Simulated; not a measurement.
# KMn3C, a composed functional: a self-consistent calculation at fixed positions

Program: an electronic-structure code (development build), plane waves with its own PAW datasets. The cell is a known structure type with other elements put in, at an estimated volume. It was generated, and needn't be a real material.

## Input

Lengths are in Å, energies in eV and positions fractional. Keys for the starting density, mixing and convergence are left out.

```yaml
crystal:
  lattice:
    - [4.301695, 0.0, 0.0]
    - [0.0, 4.301695, 0.0]
    - [0.0, 0.0, 4.301695]
  atoms:
    - { symbol: K, position: [0.0, 0.0, 0.0] }
    - { symbol: Mn, position: [0.0, 0.5, 0.5] }
    - { symbol: Mn, position: [0.5, 0.0, 0.5] }
    - { symbol: Mn, position: [0.5, 0.5, 0.0] }
    - { symbol: C, position: [0.5, 0.5, 0.5] }
kpoints:
  mp_grid: { grid: [4, 4, 4], shift: [0.0, 0.0, 0.0] }
magnetization:
  spin_polarized: false
scf:
  occupations: { method: fermi_dirac }
  lower_state_search: "off"
hamiltonian:
  pseudopotentials: { kind: paw }
  xc: { exchange: { rpbe: 0.37, b88: 0.63 }, correlation: lda }
basis:
  ecutwfc: 420
```

## Result

- Free energy: -13607.3266 eV per cell, -2721.4653 eV per atom (its zero depends on the PAW datasets)
- Energy extrapolated to zero smearing: -13607.0837 eV per cell
- Valence electrons: 58
- k-points at the start of the run: 10
- Spin: not polarised

Electrons near each atom are the smooth valence density's integral over a sphere (radii in Å: K 1.40, Mn 1.40, C 1.06). The spheres may overlap, only waves up to 11 Å⁻¹ are summed, and the values aren't ionic charges.

| Atom | Electrons |
|---|---|
| K 1 | 8.09 |
| Mn 2 | 14.34 |
| Mn 3 | 14.34 |
| Mn 4 | 14.34 |
| C 5 | 3.75 |

Long-wave Fourier components of the smooth valence density, as its integral over the cell times exp(-iG·r), in electrons:

| h k l | d, Å | Re | Im |
|---|---|---|---|
| 0 0 1 | 4.302 | -8.92 | 0.00 |
| 0 1 0 | 4.302 | -8.92 | 0.00 |
| 1 0 0 | 4.302 | -8.92 | 0.00 |
| 0 1 1 | 3.042 | -2.97 | 0.00 |
| 0 1 -1 | 3.042 | -2.97 | 0.00 |
| 1 0 1 | 3.042 | -2.97 | 0.00 |
| 1 0 -1 | 3.042 | -2.97 | 0.00 |
| 1 1 0 | 3.042 | -2.97 | 0.00 |
| 1 -1 0 | 3.042 | -2.97 | 0.00 |
| 1 1 1 | 2.484 | 29.7 | 0.00 |
| 1 1 -1 | 2.484 | 29.7 | 0.00 |
| 1 -1 1 | 2.484 | 29.7 | 0.00 |
| 1 -1 -1 | 2.484 | 29.7 | 0.00 |
| 0 0 2 | 2.151 | 29.0 | 0.00 |

This state isn't known to be the ground state.
